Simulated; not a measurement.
# Rb3Ge2AgAl3, r2SCAN: a self-consistent calculation at fixed positions

Program: an electronic-structure code (development build), plane waves with its own PAW datasets. The cell is a known structure type with other elements put in, then strained and with its atoms displaced. It was generated, and needn't be a real material.

## Input

Lengths are in Å, energies in eV and positions fractional. Keys for the starting density, mixing and convergence are left out.

```yaml
crystal:
  lattice:
    - [7.806053, -0.025588, 0.010859]
    - [-3.925186, 6.69681, -0.01739]
    - [0.006589, -0.008381, 4.71512]
  atoms:
    - { symbol: Rb, position: [0.986035, 0.377594, 0.493818] }
    - { symbol: Rb, position: [0.41396, 0.003258, 0.519167] }
    - { symbol: Rb, position: [0.590541, 0.588915, 0.503149] }
    - { symbol: Ge, position: [0.673854, 0.329717, 0.995606] }
    - { symbol: Ge, position: [0.325478, 0.67278, 0.00207] }
    - { symbol: Ag, position: [0.987222, 0.987495, 0.50922] }
    - { symbol: Al, position: [0.781251, 0.015408, 0.007895] }
    - { symbol: Al, position: [0.237013, 0.243556, 0.00747] }
    - { symbol: Al, position: [0.000988, 0.77512, 0.997618] }
kpoints:
  mp_grid: { grid: [3, 3, 4], shift: [0.0, 0.5, 0.0] }
magnetization:
  spin_polarized: false
scf:
  occupations: { method: fermi_dirac }
  lower_state_search: "off"
hamiltonian:
  pseudopotentials: { kind: paw }
  xc: r2scan
basis:
  ecutwfc: 500
```

## Result

- Free energy: -27661.6839 eV per cell, -3073.5204 eV per atom (its zero depends on the PAW datasets)
- Energy extrapolated to zero smearing: -27661.5625 eV per cell
- Valence electrons: 83
- k-points at the start of the run: 19
- Spin: not polarised

Electrons near each atom are the smooth valence density's integral over a sphere (radii in Å: Rb 1.40, Ge 1.40, Ag 1.40, Al 1.40). The spheres may overlap, only waves up to 11 Å⁻¹ are summed, and the values aren't ionic charges.

| Atom | Electrons |
|---|---|
| Rb 1 | 7.54 |
| Rb 2 | 7.53 |
| Rb 3 | 7.52 |
| Ge 4 | 12.71 |
| Ge 5 | 12.68 |
| Ag 6 | 18.06 |
| Al 7 | 1.77 |
| Al 8 | 1.73 |
| Al 9 | 1.74 |

Long-wave Fourier components of the smooth valence density, as its integral over the cell times exp(-iG·r), in electrons:

| h k l | d, Å | Re | Im |
|---|---|---|---|
| 1 -1 0 | 6.760 | 0.88 | 0.64 |
| 1 0 0 | 6.722 | 3.06 | 2.16 |
| 0 1 0 | 6.684 | 3.50 | -0.15 |
| 0 0 1 | 4.715 | -6.42 | 1.61 |
| 2 -1 0 | 3.903 | 29.3 | 10.7 |
| 1 -2 0 | 3.881 | 27.1 | -10.3 |
| 1 -1 1 | 3.875 | -21.5 | -0.15 |
| 1 0 1 | 3.861 | -19.7 | -1.91 |
| 1 -1 -1 | 3.860 | -23.3 | -1.01 |
| 0 1 -1 | 3.859 | -20.7 | -1.62 |
| 1 0 -1 | 3.859 | -19.4 | -1.76 |
| 1 1 0 | 3.859 | 30.1 | -7.65 |
| 0 1 1 | 3.846 | -20.5 | 1.22 |
| 2 -2 0 | 3.380 | 13.4 | -0.55 |

This state isn't known to be the ground state.
